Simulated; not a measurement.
# Rh, r2SCAN: a self-consistent calculation at fixed positions

Program: an electronic-structure code (development build), plane waves with its own PAW datasets. The system is an isolated atom, molecule or cluster in a periodic box.

## Input

Lengths are in Å, energies in eV and positions fractional. Keys for the starting density, mixing and convergence are left out.

```yaml
crystal:
  lattice:
    - [8.945172, 0.0, 0.0]
    - [0.0, 8.945172, 0.0]
    - [0.0, 0.0, 8.945172]
  atoms:
    - { symbol: Rh, position: [0.5, 0.5, 0.5], spin: 3.0 }
kpoints:
  mp_grid: { grid: [1, 1, 1], shift: [0.0, 0.0, 0.0] }
magnetization:
  spin_polarized: true
scf:
  occupations: { method: gaussian, width: 0.0137 }
hamiltonian:
  pseudopotentials: { kind: paw }
  xc: r2scan
basis:
  ecutwfc: 500
```

## Result

- Free energy: -6409.8438 eV per cell, -6409.8438 eV per atom (its zero depends on the PAW datasets)
- Energy extrapolated to zero smearing: -6409.8438 eV per cell
- Valence electrons: 17
- k-points at the start of the run: 1 (the crystal's symmetry wasn't imposed)
- Spin: collinear
- Total spin moment of the cell: about 3.0 μB

Electrons near each atom are the smooth valence density's integral over a sphere (radii in Å: Rh 1.40). The spheres may overlap, only waves up to 11 Å⁻¹ are summed, and the values aren't ionic charges. The spin moments are the program's own, from other spheres that don't overlap.

| Atom | Electrons | Spin moment, μB |
|---|---|---|
| Rh 1 | 15.59 | 2.99 |

Long-wave Fourier components of the smooth valence density, as its integral over the cell times exp(-iG·r), in electrons:

| h k l | d, Å | Re | Im |
|---|---|---|---|
| 0 0 1 | 8.945 | -16.0 | 0.00 |
| 0 1 0 | 8.945 | -16.0 | 0.00 |
| 1 0 0 | 8.945 | -16.0 | 0.00 |
| 0 1 1 | 6.325 | 15.1 | 0.00 |
| 0 1 -1 | 6.325 | 15.1 | 0.00 |
| 1 0 1 | 6.325 | 15.1 | 0.00 |
| 1 0 -1 | 6.325 | 15.1 | 0.00 |
| 1 1 0 | 6.325 | 15.1 | 0.00 |
| 1 -1 0 | 6.325 | 15.1 | 0.00 |
| 1 1 1 | 5.165 | -14.3 | 0.00 |
| 1 1 -1 | 5.165 | -14.3 | 0.00 |
| 1 -1 1 | 5.165 | -14.3 | 0.00 |
| 1 -1 -1 | 5.165 | -14.3 | 0.00 |
| 0 0 2 | 4.473 | 13.5 | 0.00 |

This state isn't known to be the ground state.
